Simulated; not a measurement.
# Y4F4S5Ni5, PBE: a self-consistent calculation at fixed positions

Program: an electronic-structure code (development build), plane waves with its own PAW datasets. The cell is a stack of two films. It was generated, and needn't be a real material.

## Input

Lengths are in Å, energies in eV and positions fractional. Keys for the starting density, mixing and convergence are left out.

```yaml
crystal:
  lattice:
    - [4.398922, -0.004202, 0.008741]
    - [-2.2031, 3.782617, 0.006549]
    - [0.037962, 0.054761, 18.937323]
  atoms:
    - { symbol: "Y", position: [0.800677, 0.190391, 0.124131] }
    - { symbol: "Y", position: [0.786096, 0.164326, 0.485651] }
    - { symbol: F, position: [0.769368, 0.181171, 0.304297] }
    - { symbol: F, position: [0.793923, 0.184194, 0.664612] }
    - { symbol: "Y", position: [0.128307, 0.87023, 0.300617] }
    - { symbol: "Y", position: [0.472619, 0.523771, 0.667657] }
    - { symbol: F, position: [0.128418, 0.849961, 0.665975] }
    - { symbol: F, position: [0.459196, 0.510969, 0.303097] }
    - { symbol: S, position: [0.125388, 0.85166, 0.182731] }
    - { symbol: S, position: [0.450083, 0.493027, 0.542542] }
    - { symbol: S, position: [0.130453, 0.872827, 0.423954] }
    - { symbol: S, position: [0.451458, 0.533402, 0.058453] }
    - { symbol: Ni, position: [0.852374, 0.266814, 0.921651] }
    - { symbol: Ni, position: [0.203565, 0.928184, 0.923022] }
    - { symbol: S, position: [0.515507, 0.588982, 0.923332] }
    - { symbol: Ni, position: [0.037934, 0.605034, 0.813869] }
    - { symbol: Ni, position: [0.015482, 0.080815, 0.81355] }
    - { symbol: Ni, position: [0.516996, 0.081298, 0.813195] }
kpoints:
  mp_grid: { grid: [5, 5, 1], shift: [0.5, 0.0, 0.0] }
magnetization:
  spin_polarized: false
scf:
  occupations: { method: fermi_dirac }
  lower_state_search: "off"
hamiltonian:
  pseudopotentials: { kind: paw }
  xc: pbe
basis:
  ecutwfc: 420
```

## Result

- Free energy: -52351.1943 eV per cell, -2908.3997 eV per atom (its zero depends on the PAW datasets)
- Energy extrapolated to zero smearing: -52350.9730 eV per cell
- Valence electrons: 192
- k-points at the start of the run: 13
- Spin: not polarised

Electrons near each atom are the smooth valence density's integral over a sphere (radii in Å: Y 1.40, F 0.96, S 1.32, Ni 1.38). The spheres may overlap, only waves up to 11 Å⁻¹ are summed, and the values aren't ionic charges.

| Atom | Electrons |
|---|---|
| Y 1 | 8.75 |
| Y 2 | 8.75 |
| F 3 | 6.69 |
| F 4 | 6.68 |
| Y 5 | 9.10 |
| Y 6 | 8.74 |
| F 7 | 6.68 |
| F 8 | 6.69 |
| S 9 | 5.66 |
| S 10 | 5.58 |
| S 11 | 5.58 |
| S 12 | 5.29 |
| Ni 13 | 17.69 |
| Ni 14 | 17.68 |
| S 15 | 5.22 |
| Ni 16 | 18.16 |
| Ni 17 | 18.09 |
| Ni 18 | 18.14 |

Long-wave Fourier components of the smooth valence density, as its integral over the cell times exp(-iG·r), in electrons:

| h k l | d, Å | Re | Im |
|---|---|---|---|
| 0 0 1 | 18.937 | 31.2 | 49.7 |
| 0 0 2 | 9.469 | -26.0 | 50.5 |
| 0 0 3 | 6.312 | -23.3 | 19.1 |
| 0 0 4 | 4.734 | -20.0 | -13.9 |
| 1 -1 0 | 3.805 | -28.7 | -9.12 |
| 1 0 0 | 3.799 | 24.8 | -0.55 |
| 0 0 5 | 3.787 | -18.8 | -10.6 |
| 0 1 0 | 3.780 | 26.9 | -17.2 |
| 1 -1 1 | 3.731 | -10.1 | -19.8 |
| 1 -1 -1 | 3.730 | -21.0 | 8.03 |
| 1 0 1 | 3.729 | 18.3 | 9.45 |
| 1 0 -1 | 3.720 | 9.16 | -17.2 |
| 0 1 1 | 3.711 | 17.5 | 4.56 |
| 0 1 -1 | 3.703 | 3.44 | -17.9 |

This state isn't known to be the ground state.
